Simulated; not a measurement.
# RbClPt4, PBE: a self-consistent calculation at fixed positions

Program: an electronic-structure code (development build), plane waves with its own PAW datasets. The cell is a known structure type with other elements put in, at an estimated volume. It was generated, and needn't be a real material.

## Input

Lengths are in Å, energies in eV and positions fractional. Keys for the starting density, mixing and convergence are left out.

```yaml
crystal:
  lattice:
    - [0.0, 4.145013, 4.145013]
    - [4.145013, 0.0, 4.145013]
    - [4.145013, 4.145013, 0.0]
  atoms:
    - { symbol: Rb, position: [0.5, 0.5, 0.5] }
    - { symbol: Cl, position: [0.0, 0.0, 0.0] }
    - { symbol: Pt, position: [0.127, 0.127, 0.127] }
    - { symbol: Pt, position: [0.619, 0.127, 0.127] }
    - { symbol: Pt, position: [0.127, 0.127, 0.619] }
    - { symbol: Pt, position: [0.127, 0.619, 0.127] }
kpoints:
  mp_grid: { grid: [4, 4, 4], shift: [0.0, 0.0, 0.0] }
magnetization:
  spin_polarized: false
scf:
  occupations: { method: fermi_dirac }
  lower_state_search: "off"
hamiltonian:
  pseudopotentials: { kind: paw }
  xc: pbe
basis:
  ecutwfc: 420
```

## Result

- Free energy: -54427.7646 eV per cell, -9071.2941 eV per atom (its zero depends on the PAW datasets)
- Energy extrapolated to zero smearing: -54427.6607 eV per cell
- Valence electrons: 88
- k-points at the start of the run: 8
- Spin: not polarised

Electrons near each atom are the smooth valence density's integral over a sphere (radii in Å: Rb 1.40, Cl 1.28, Pt 1.40). The spheres may overlap, only waves up to 11 Å⁻¹ are summed, and the values aren't ionic charges.

| Atom | Electrons |
|---|---|
| Rb 1 | 7.52 |
| Cl 2 | 10.56 |
| Pt 3 | 17.65 |
| Pt 4 | 17.65 |
| Pt 5 | 17.65 |
| Pt 6 | 17.65 |

Long-wave Fourier components of the smooth valence density, as its integral over the cell times exp(-iG·r), in electrons:

| h k l | d, Å | Re | Im |
|---|---|---|---|
| 0 0 1 | 4.786 | 18.6 | -21.3 |
| 0 1 0 | 4.786 | 18.6 | -21.3 |
| 1 0 0 | 4.786 | 18.6 | -21.3 |
| 1 1 1 | 4.786 | 18.6 | 21.3 |
| 0 1 1 | 4.145 | 9.14 | 0.00 |
| 1 0 1 | 4.145 | 9.14 | 0.00 |
| 1 1 0 | 4.145 | 9.14 | 0.00 |
| 1 2 1 | 2.931 | 7.20 | 0.00 |
| 2 1 1 | 2.931 | 7.20 | 0.00 |
| 0 1 -1 | 2.931 | 7.20 | 0.00 |
| 1 0 -1 | 2.931 | 7.20 | 0.00 |
| 1 1 2 | 2.931 | 7.20 | 0.00 |
| 1 -1 0 | 2.931 | 7.20 | 0.00 |
| 0 1 2 | 2.499 | -13.4 | -12.6 |

This state isn't known to be the ground state.
